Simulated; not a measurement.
# N2SiF6, r2SCAN: a self-consistent calculation at fixed positions

Program: an electronic-structure code (development build), plane waves with its own PAW datasets. The cell is strained, with displaced atoms. It was generated, and needn't be a real material.

## Input

Lengths are in Å, energies in eV and positions fractional. Keys for the starting density, mixing and convergence are left out.

```yaml
crystal:
  lattice:
    - [2.928248, 5.245494, 0.034204]
    - [-2.821563, 5.183899, 0.058565]
    - [-0.0202, 0.044411, 4.865556]
  atoms:
    - { symbol: "N", position: [0.336233, 0.332702, 0.346391] }
    - { symbol: "N", position: [0.668567, 0.671285, 0.673897] }
    - { symbol: Si, position: [0.004292, 0.993483, 0.99376] }
    - { symbol: F, position: [0.141005, 0.714519, 0.80169] }
    - { symbol: F, position: [0.133038, 0.139195, 0.80436] }
    - { symbol: F, position: [0.725043, 0.137216, 0.797443] }
    - { symbol: F, position: [0.85306, 0.273769, 0.203699] }
    - { symbol: F, position: [0.267561, 0.865381, 0.198766] }
    - { symbol: F, position: [0.857979, 0.866315, 0.218067] }
kpoints:
  mp_grid: { grid: [4, 4, 4], shift: [0.5, 0.0, 0.0] }
magnetization:
  spin_polarized: false
scf:
  occupations: { method: cold, width: 0.0449 }
  lower_state_search: "off"
hamiltonian:
  pseudopotentials: { kind: paw }
  xc: r2scan
basis:
  ecutwfc: 500
```

## Result

- Free energy: -6249.5236 eV per cell, -694.3915 eV per atom (its zero depends on the PAW datasets)
- Energy extrapolated to zero smearing: -6249.5234 eV per cell
- Valence electrons: 56
- k-points at the start of the run: 32
- Spin: not polarised

Electrons near each atom are the smooth valence density's integral over a sphere (radii in Å: N 1.02, Si 1.40, F 0.96). The spheres may overlap, only waves up to 11 Å⁻¹ are summed, and the values aren't ionic charges.

| Atom | Electrons |
|---|---|
| N 1 | 3.77 |
| N 2 | 3.78 |
| Si 3 | 7.41 |
| F 4 | 6.73 |
| F 5 | 6.73 |
| F 6 | 6.71 |
| F 7 | 6.68 |
| F 8 | 6.74 |
| F 9 | 6.66 |

Long-wave Fourier components of the smooth valence density, as its integral over the cell times exp(-iG·r), in electrons:

| h k l | d, Å | Re | Im |
|---|---|---|---|
| 1 1 0 | 5.213 | 13.3 | 0.72 |
| 1 0 0 | 5.080 | 12.8 | 0.34 |
| 0 1 0 | 4.990 | 12.8 | -0.16 |
| 0 0 1 | 4.865 | 9.25 | 0.09 |
| 1 1 1 | 3.589 | 6.41 | -1.58 |
| 1 1 -1 | 3.525 | 7.97 | -0.28 |
| 1 0 1 | 3.515 | 8.07 | -0.56 |
| 0 1 1 | 3.512 | 7.56 | -0.76 |
| 1 0 -1 | 3.511 | 5.22 | -0.55 |
| 0 1 -1 | 3.455 | 5.37 | 0.66 |
| 2 1 0 | 3.002 | -0.74 | -0.20 |
| 1 2 0 | 2.947 | -1.00 | -0.92 |
| 1 -1 0 | 2.874 | -1.28 | 0.29 |
| 2 2 0 | 2.607 | -14.1 | -0.22 |

This state isn't known to be the ground state.
